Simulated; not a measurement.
# Y2Ge2K2S8, PBE: a self-consistent calculation at fixed positions

Program: an electronic-structure code (development build), plane waves with its own PAW datasets. The cell is strained, with displaced atoms. It was generated, and needn't be a real material.

## Input

Lengths are in Å, energies in eV and positions fractional. Keys for the starting density, mixing and convergence are left out.

```yaml
crystal:
  lattice:
    - [6.428826, 0.035052, -0.107084]
    - [0.036213, 6.629729, -0.103626]
    - [-2.807994, -0.142319, 8.298087]
  atoms:
    - { symbol: "Y", position: [0.256678, 0.475212, 0.58644] }
    - { symbol: "Y", position: [0.717924, 0.977768, 0.439909] }
    - { symbol: Ge, position: [0.765597, 0.547563, 0.655265] }
    - { symbol: Ge, position: [0.212851, 0.975649, 0.308402] }
    - { symbol: K, position: [0.266655, 0.484373, 0.044032] }
    - { symbol: K, position: [0.803068, 0.976074, 0.954515] }
    - { symbol: S, position: [0.582884, 0.554988, 0.811041] }
    - { symbol: S, position: [0.431715, 0.035299, 0.146676] }
    - { symbol: S, position: [0.024259, 0.736261, 0.724309] }
    - { symbol: S, position: [0.006747, 0.268196, 0.318801] }
    - { symbol: S, position: [0.987968, 0.250038, 0.731341] }
    - { symbol: S, position: [0.044192, 0.688344, 0.321939] }
    - { symbol: S, position: [0.559154, 0.60379, 0.429983] }
    - { symbol: S, position: [0.406895, 0.093008, 0.551434] }
kpoints:
  mp_grid: { grid: [3, 3, 3], shift: [0.0, 0.5, 0.5] }
magnetization:
  spin_polarized: false
scf:
  occupations: { method: gaussian, width: 0.037 }
  lower_state_search: "off"
hamiltonian:
  pseudopotentials: { kind: paw }
  xc: pbe
basis:
  ecutwfc: 420
```

## Result

- Free energy: -26593.2912 eV per cell, -1899.5208 eV per atom (its zero depends on the PAW datasets)
- Energy extrapolated to zero smearing: -26593.2912 eV per cell
- Valence electrons: 116
- k-points at the start of the run: 14
- Spin: not polarised

Electrons near each atom are the smooth valence density's integral over a sphere (radii in Å: Y 1.40, Ge 1.40, K 1.40, S 1.32). The spheres may overlap, only waves up to 11 Å⁻¹ are summed, and the values aren't ionic charges.

| Atom | Electrons |
|---|---|
| Y 1 | 9.03 |
| Y 2 | 8.82 |
| Ge 3 | 14.06 |
| Ge 4 | 13.28 |
| K 5 | 7.83 |
| K 6 | 7.81 |
| S 7 | 5.64 |
| S 8 | 5.30 |
| S 9 | 5.63 |
| S 10 | 5.33 |
| S 11 | 5.31 |
| S 12 | 5.36 |
| S 13 | 5.63 |
| S 14 | 5.49 |

Long-wave Fourier components of the smooth valence density, as the integral over the cell of the density times exp(-iG·r), in electrons:

| h k l | d, Å | Re | Im |
|---|---|---|---|
| 0 0 1 | 8.247 | -24.6 | 1.26 |
| 0 1 0 | 6.627 | -2.26 | 6.33 |
| 1 0 0 | 6.055 | 5.71 | -2.78 |
| 1 0 -1 | 5.922 | 21.2 | -2.94 |
| 0 1 -1 | 5.245 | 4.51 | 24.5 |
| 0 1 1 | 5.090 | 2.02 | -29.2 |
| 1 1 0 | 4.471 | -6.19 | -1.47 |
| 1 -1 0 | 4.470 | 7.58 | -0.53 |
| 1 1 -1 | 4.466 | 7.68 | 12.3 |
| 1 -1 -1 | 4.368 | 1.90 | 1.74 |
| 1 0 1 | 4.247 | -19.2 | -1.12 |
| 0 0 2 | 4.124 | -4.33 | -0.76 |
| 1 0 -2 | 4.111 | -11.9 | -1.07 |
| 1 -1 1 | 3.602 | -0.65 | 16.1 |

This state isn't known to be the ground state.
